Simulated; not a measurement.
# Ba3Dy4O9, PBE: a self-consistent calculation at fixed positions

Program: an electronic-structure code (development build), plane waves with its own PAW datasets. The cell is a slab in vacuum. It was generated, and needn't be a real material.

## Input

Lengths are in Å, energies in eV and positions fractional. Keys for the starting density, mixing and convergence are left out.

```yaml
crystal:
  lattice:
    - [5.926528, 0.0, 0.0]
    - [2.730757, -8.791604, 0.0]
    - [0.0, 0.0, 15.527944]
  atoms:
    - { symbol: Ba, position: [0.078369, 0.999672, 0.049059] }
    - { symbol: Ba, position: [0.297067, 0.629108, 0.330382] }
    - { symbol: Ba, position: [0.715424, 0.78079, 0.192965] }
    - { symbol: Dy, position: [0.91207, 0.364597, 0.238665] }
    - { symbol: Dy, position: [0.280065, 0.629218, 0.091579] }
    - { symbol: Dy, position: [0.459845, 0.264958, 0.132305] }
    - { symbol: Dy, position: [0.095136, 0.996887, 0.280044] }
    - { symbol: O, position: [0.257398, 0.807052, 0.186315] }
    - { symbol: O, position: [0.906458, 0.762522, 0.046568] }
    - { symbol: O, position: [0.880626, 0.866085, 0.330111] }
    - { symbol: O, position: [0.619009, 0.465826, 0.140302] }
    - { symbol: O, position: [0.160335, 0.482672, 0.187704] }
    - { symbol: O, position: [0.268485, 0.403915, 0.006883] }
    - { symbol: O, position: [0.804652, 0.157315, 0.191013] }
    - { symbol: O, position: [0.268845, 0.185295, 0.236771] }
    - { symbol: O, position: [0.435697, 0.10174, 0.024243] }
kpoints:
  mp_grid: { grid: [3, 2, 1], shift: [0.0, 0.0, 0.0] }
magnetization:
  spin_polarized: false
scf:
  occupations: { method: fermi_dirac }
  lower_state_search: "off"
hamiltonian:
  pseudopotentials: { kind: paw }
  xc: pbe
basis:
  ecutwfc: 420
```

## Result

- Free energy: -65374.5773 eV per cell, -4085.9111 eV per atom (its zero depends on the PAW datasets)
- Energy extrapolated to zero smearing: -65373.0659 eV per cell
- Valence electrons: 164
- k-points at the start of the run: 4
- Spin: not polarised

Electrons near each atom are the smooth valence density's integral over a sphere (radii in Å: Ba 1.40, Dy 1.40, O 0.95). The spheres may overlap, only waves up to 11 Å⁻¹ are summed, and the values aren't ionic charges.

| Atom | Electrons |
|---|---|
| Ba 1 | 7.37 |
| Ba 2 | 7.35 |
| Ba 3 | 7.43 |
| Dy 4 | 18.04 |
| Dy 5 | 18.05 |
| Dy 6 | 18.01 |
| Dy 7 | 18.08 |
| O 8 | 5.68 |
| O 9 | 5.52 |
| O 10 | 5.57 |
| O 11 | 5.60 |
| O 12 | 5.63 |
| O 13 | 5.35 |
| O 14 | 5.64 |
| O 15 | 5.61 |
| O 16 | 5.44 |

Long-wave Fourier components of the smooth valence density, as the integral over the cell of the density times exp(-iG·r), in electrons:

| h k l | d, Å | Re | Im |
|---|---|---|---|
| 0 0 1 | 15.528 | 61.2 | -119 |
| 0 1 0 | 8.792 | -3.56 | -7.46 |
| 0 0 2 | 7.764 | -39.5 | -53.5 |
| 0 1 1 | 7.651 | -18.9 | -5.21 |
| 0 1 -1 | 7.651 | -2.19 | -8.19 |
| 0 1 2 | 5.819 | -15.8 | 31.4 |
| 0 1 -2 | 5.819 | 6.12 | -6.08 |
| 1 0 0 | 5.660 | 14.5 | -32.1 |
| 1 1 0 | 5.570 | 23.1 | 16.2 |
| 1 0 1 | 5.318 | -29.7 | -36.2 |
| 1 0 -1 | 5.318 | 3.07 | -1.03 |
| 1 1 1 | 5.243 | 1.59 | 1.88 |
| 1 1 -1 | 5.243 | 2.34 | 42.7 |
| 0 0 3 | 5.176 | -7.62 | 4.70 |

This state isn't known to be the ground state. Spin polarisation was switched off, and a magnetic state may lie much lower.
